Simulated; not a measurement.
# SnHgK2Se4, PBE: a self-consistent calculation at fixed positions

Program: an electronic-structure code (development build), plane waves with its own PAW datasets. The cell matches entry 1535475 of the Crystallography Open Database, at 1.000 times its volume per atom.

## Input

Lengths are in Å, energies in eV and positions fractional. Keys for the starting density, mixing and convergence are left out.

```yaml
crystal:
  lattice:
    - [-4.034752, 4.034752, 3.475455]
    - [4.034752, -4.034752, 3.475455]
    - [4.034752, 4.034752, -3.475455]
  atoms:
    - { symbol: Sn, position: [0.5, 0.5, 0.0] }
    - { symbol: Hg, position: [0.0, 0.0, 0.0] }
    - { symbol: K, position: [0.5, 0.0, 0.5] }
    - { symbol: K, position: [0.0, 0.5, 0.5] }
    - { symbol: Se, position: [0.5641, 0.5641, 0.6556] }
    - { symbol: Se, position: [0.4359, 0.0915, 0.0] }
    - { symbol: Se, position: [0.9085, 0.9085, 0.3444] }
    - { symbol: Se, position: [0.0915, 0.4359, 0.0] }
kpoints:
  mp_grid: { grid: [4, 4, 3], shift: [0.0, 0.0, 0.0] }
magnetization:
  spin_polarized: false
scf:
  occupations: { method: fermi_dirac }
  lower_state_search: "off"
hamiltonian:
  pseudopotentials: { kind: paw }
  xc: pbe
total_charge: -2
basis:
  ecutwfc: 420
```

## Result

- Free energy: -44777.7378 eV per cell, -5597.2172 eV per atom (its zero depends on the PAW datasets)
- Energy extrapolated to zero smearing: -44777.6925 eV per cell
- Valence electrons: 118
- k-points at the start of the run: 17
- Spin: not polarised

Electrons near each atom are the smooth valence density's integral over a sphere (radii in Å: Sn 1.40, Hg 1.40, K 1.40, Se 1.40). The spheres may overlap, only waves up to 11 Å⁻¹ are summed, and the values aren't ionic charges.

| Atom | Electrons |
|---|---|
| Sn 1 | 12.51 |
| Hg 2 | 18.74 |
| K 3 | 7.87 |
| K 4 | 7.87 |
| Se 5 | 15.15 |
| Se 6 | 15.15 |
| Se 7 | 15.15 |
| Se 8 | 15.15 |

Long-wave Fourier components of the smooth valence density, as its integral over the cell times exp(-iG·r), in electrons:

| h k l | d, Å | Re | Im |
|---|---|---|---|
| 0 0 1 | 5.706 | 27.0 | 0.00 |
| 1 -1 0 | 5.706 | 27.0 | 0.00 |
| 0 1 0 | 5.266 | 3.32 | 0.00 |
| 0 1 -1 | 5.266 | 3.32 | 0.00 |
| 1 0 0 | 5.266 | 3.32 | 0.00 |
| 1 0 -1 | 5.266 | 3.32 | 0.00 |
| 1 -1 1 | 4.035 | 8.82 | 0.00 |
| 1 -1 -1 | 4.035 | 8.82 | 0.00 |
| 1 1 -1 | 3.475 | -12.7 | 0.00 |
| 1 -2 0 | 3.203 | 5.64 | -33.2 |
| 2 -1 -1 | 3.203 | 5.64 | 33.2 |
| 0 1 1 | 3.203 | 5.64 | -33.2 |
| 0 1 -2 | 3.203 | 5.64 | -33.2 |
| 1 0 1 | 3.203 | 5.64 | -33.2 |

This state isn't known to be the ground state.
